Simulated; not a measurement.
# Ce2Pt2Si4, PBE: a self-consistent calculation at fixed positions

Program: an electronic-structure code (development build), plane waves with its own PAW datasets. The cell is strained, with displaced atoms. It was generated, and needn't be a real material.

## Input

Lengths are in Å, energies in eV and positions fractional. Keys for the starting density, mixing and convergence are left out.

```yaml
crystal:
  lattice:
    - [4.335461, 0.051344, 0.154032]
    - [2.067641, -8.193894, 0.030432]
    - [-0.152236, -0.023618, -4.204102]
  atoms:
    - { symbol: Ce, position: [0.120715, 0.780589, 0.732674] }
    - { symbol: Ce, position: [0.885827, 0.213274, 0.251174] }
    - { symbol: Pt, position: [0.32229, 0.372059, 0.759881] }
    - { symbol: Pt, position: [0.699856, 0.628652, 0.249084] }
    - { symbol: Si, position: [0.732187, 0.501216, 0.740093] }
    - { symbol: Si, position: [0.231944, 0.510648, 0.269069] }
    - { symbol: Si, position: [0.440707, 0.0801, 0.73584] }
    - { symbol: Si, position: [0.552174, 0.919116, 0.258213] }
kpoints:
  mp_grid: { grid: [4, 3, 4], shift: [0.5, 0.5, 0.0] }
magnetization:
  spin_polarized: false
scf:
  occupations: { method: fermi_dirac }
  lower_state_search: "off"
hamiltonian:
  pseudopotentials: { kind: paw }
  xc: pbe
basis:
  ecutwfc: 420
```

## Result

- Free energy: -40747.8059 eV per cell, -5093.4757 eV per atom (its zero depends on the PAW datasets)
- Energy extrapolated to zero smearing: -40747.6329 eV per cell
- Valence electrons: 76
- k-points at the start of the run: 24
- Spin: not polarised

Electrons near each atom are the smooth valence density's integral over a sphere (radii in Å: Ce 1.40, Pt 1.40, Si 1.40). The spheres may overlap, only waves up to 11 Å⁻¹ are summed, and the values aren't ionic charges.

| Atom | Electrons |
|---|---|
| Ce 1 | 9.36 |
| Ce 2 | 9.32 |
| Pt 3 | 17.45 |
| Pt 4 | 17.53 |
| Si 5 | 4.04 |
| Si 6 | 4.03 |
| Si 7 | 3.48 |
| Si 8 | 3.49 |

Long-wave Fourier components of the smooth valence density, as its integral over the cell times exp(-iG·r), in electrons:

| h k l | d, Å | Re | Im |
|---|---|---|---|
| 0 1 0 | 8.217 | -19.6 | 0.40 |
| 1 0 0 | 4.208 | -3.75 | 0.40 |
| 0 0 1 | 4.196 | -0.60 | -0.06 |
| 1 1 0 | 4.160 | -3.72 | 0.71 |
| 0 2 0 | 4.109 | -7.56 | -0.78 |
| 0 1 1 | 3.752 | 7.56 | -1.43 |
| 0 1 -1 | 3.722 | -8.87 | -0.85 |
| 1 -1 0 | 3.434 | 14.8 | -1.37 |
| 1 2 0 | 3.357 | 15.7 | -1.83 |
| 1 0 -1 | 3.084 | -26.0 | 1.72 |
| 1 1 -1 | 3.057 | 23.0 | -1.41 |
| 0 2 1 | 2.950 | -23.0 | 0.50 |
| 0 2 -1 | 2.921 | 23.2 | 0.50 |
| 1 0 1 | 2.870 | 23.0 | -1.85 |

This state isn't known to be the ground state.
